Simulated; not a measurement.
# BaSnAg2Se4, PBE: a self-consistent calculation at fixed positions

Program: an electronic-structure code (development build), plane waves with its own PAW datasets. The cell is a known structure type with other elements put in, then strained and with its atoms displaced. It was generated, and needn't be a real material.

## Input

Lengths are in Å, energies in eV and positions fractional. Keys for the starting density, mixing and convergence are left out.

```yaml
crystal:
  lattice:
    - [-3.688785, 4.417521, 3.464885]
    - [3.80948, -4.466203, 3.648041]
    - [3.681193, 4.459538, -3.522539]
  atoms:
    - { symbol: Ba, position: [0.021148, 0.01014, 0.013815] }
    - { symbol: Sn, position: [0.510693, 0.026101, 0.524137] }
    - { symbol: Ag, position: [0.227246, 0.514058, 0.6831] }
    - { symbol: Ag, position: [0.789406, 0.504025, 0.289799] }
    - { symbol: Se, position: [0.557083, 0.404036, 0.504557] }
    - { symbol: Se, position: [0.876836, 0.015775, 0.479758] }
    - { symbol: Se, position: [0.457268, 0.982568, 0.854233] }
    - { symbol: Se, position: [0.119924, 0.599909, 0.125122] }
kpoints:
  mp_grid: { grid: [3, 4, 3], shift: [0.5, 0.5, 0.5] }
magnetization:
  spin_polarized: false
scf:
  occupations: { method: fermi_dirac }
  lower_state_search: "off"
hamiltonian:
  pseudopotentials: { kind: paw }
  xc: pbe
basis:
  ecutwfc: 420
```

## Result

- Free energy: -49036.5501 eV per cell, -6129.5688 eV per atom (its zero depends on the PAW datasets)
- Energy extrapolated to zero smearing: -49036.5485 eV per cell
- Valence electrons: 126
- k-points at the start of the run: 18
- Spin: not polarised

Electrons near each atom are the smooth valence density's integral over a sphere (radii in Å: Ba 1.40, Sn 1.40, Ag 1.40, Se 1.40). The spheres may overlap, only waves up to 11 Å⁻¹ are summed, and the values aren't ionic charges.

| Atom | Electrons |
|---|---|
| Ba 1 | 7.29 |
| Sn 2 | 12.32 |
| Ag 3 | 17.99 |
| Ag 4 | 18.13 |
| Se 5 | 15.16 |
| Se 6 | 15.00 |
| Se 7 | 15.14 |
| Se 8 | 14.97 |

Long-wave Fourier components of the smooth valence density, as its integral over the cell times exp(-iG·r), in electrons:

| h k l | d, Å | Re | Im |
|---|---|---|---|
| 1 -1 0 | 5.727 | -23.1 | -2.85 |
| 0 0 1 | 5.719 | -25.2 | -0.01 |
| 0 1 -1 | 5.585 | 0.65 | -2.30 |
| 1 0 0 | 5.513 | -4.59 | 0.92 |
| 0 1 0 | 5.245 | -10.1 | 0.06 |
| 1 0 -1 | 5.071 | -9.59 | 1.00 |
| 1 -1 1 | 4.438 | -38.9 | -5.07 |
| 1 -1 -1 | 3.744 | 7.44 | 2.51 |
| 1 1 -1 | 3.555 | -1.43 | -3.17 |
| 1 -2 1 | 3.406 | 34.4 | -31.4 |
| 1 0 1 | 3.370 | 35.7 | -38.2 |
| 0 1 -2 | 3.354 | 26.1 | -35.3 |
| 2 -1 0 | 3.326 | 36.7 | 34.9 |
| 1 -2 0 | 3.150 | 7.13 | 23.6 |

This state isn't known to be the ground state.
